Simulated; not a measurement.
# ScMn4Al8, r2SCAN: a self-consistent calculation at fixed positions

Program: an electronic-structure code (development build), plane waves with its own PAW datasets. The cell is strained, with displaced atoms. It was generated, and needn't be a real material.

## Input

Lengths are in Å, energies in eV and positions fractional. Keys for the starting density, mixing and convergence are left out.

```yaml
crystal:
  lattice:
    - [-0.001481, 0.001018, 5.066373]
    - [4.395803, -4.384483, 2.531022]
    - [4.400602, 4.387802, -2.533588]
  atoms:
    - { symbol: Sc, position: [0.97964, 0.004043, 0.009139] }
    - { symbol: Mn, position: [0.535189, 0.997381, 0.510532] }
    - { symbol: Mn, position: [0.586253, 0.480141, 0.03262] }
    - { symbol: Mn, position: [0.973021, 0.015725, 0.506115] }
    - { symbol: Mn, position: [0.98571, 0.520769, 0.979057] }
    - { symbol: Al, position: [0.465323, 0.7852, 0.757649] }
    - { symbol: Al, position: [0.26919, 0.247271, 0.774833] }
    - { symbol: Al, position: [0.47443, 0.245556, 0.246428] }
    - { symbol: Al, position: [0.702307, 0.814822, 0.235472] }
    - { symbol: Al, position: [0.019231, 0.3584, 0.326517] }
    - { symbol: Al, position: [0.291329, 0.667245, 0.313635] }
    - { symbol: Al, position: [0.986863, 0.686655, 0.644223] }
    - { symbol: Al, position: [0.666147, 0.347548, 0.662411] }
kpoints:
  mp_grid: { grid: [4, 3, 3], shift: [0.0, 0.5, 0.5] }
magnetization:
  spin_polarized: false
scf:
  occupations: { method: fermi_dirac }
  lower_state_search: "off"
hamiltonian:
  pseudopotentials: { kind: paw }
  xc: r2scan
basis:
  ecutwfc: 500
```

## Result

- Free energy: -22080.5201 eV per cell, -1698.5015 eV per atom (its zero depends on the PAW datasets)
- Energy extrapolated to zero smearing: -22080.3649 eV per cell
- Valence electrons: 95
- k-points at the start of the run: 19
- Spin: not polarised

Electrons near each atom are the smooth valence density's integral over a sphere (radii in Å: Sc 1.40, Mn 1.40, Al 1.40). The spheres may overlap, only waves up to 11 Å⁻¹ are summed, and the values aren't ionic charges.

| Atom | Electrons |
|---|---|
| Sc 1 | 9.40 |
| Mn 2 | 15.01 |
| Mn 3 | 14.85 |
| Mn 4 | 14.98 |
| Mn 5 | 14.89 |
| Al 6 | 2.35 |
| Al 7 | 2.30 |
| Al 8 | 2.51 |
| Al 9 | 2.50 |
| Al 10 | 2.42 |
| Al 11 | 2.26 |
| Al 12 | 2.36 |
| Al 13 | 2.31 |

Long-wave Fourier components of the smooth valence density, as its integral over the cell times exp(-iG·r), in electrons:

| h k l | d, Å | Re | Im |
|---|---|---|---|
| 0 0 1 | 6.214 | 5.52 | -0.49 |
| 0 1 0 | 6.210 | 6.58 | -1.11 |
| 0 1 1 | 4.398 | -40.5 | 2.46 |
| 1 0 -1 | 4.391 | 7.45 | 0.52 |
| 1 1 0 | 4.389 | 5.29 | 0.53 |
| 1 0 0 | 4.388 | 8.39 | 12.8 |
| 0 1 -1 | 4.387 | -39.4 | -1.15 |
| 1 1 -1 | 4.387 | 5.79 | -3.34 |
| 1 0 -2 | 3.107 | 5.82 | 5.15 |
| 0 0 2 | 3.107 | 44.0 | -4.56 |
| 1 -1 -1 | 3.107 | 5.15 | -9.29 |
| 1 1 1 | 3.106 | 4.43 | -10.1 |
| 0 2 0 | 3.105 | 44.9 | -1.20 |
| 1 2 0 | 3.104 | 6.58 | 3.70 |

This state isn't known to be the ground state.
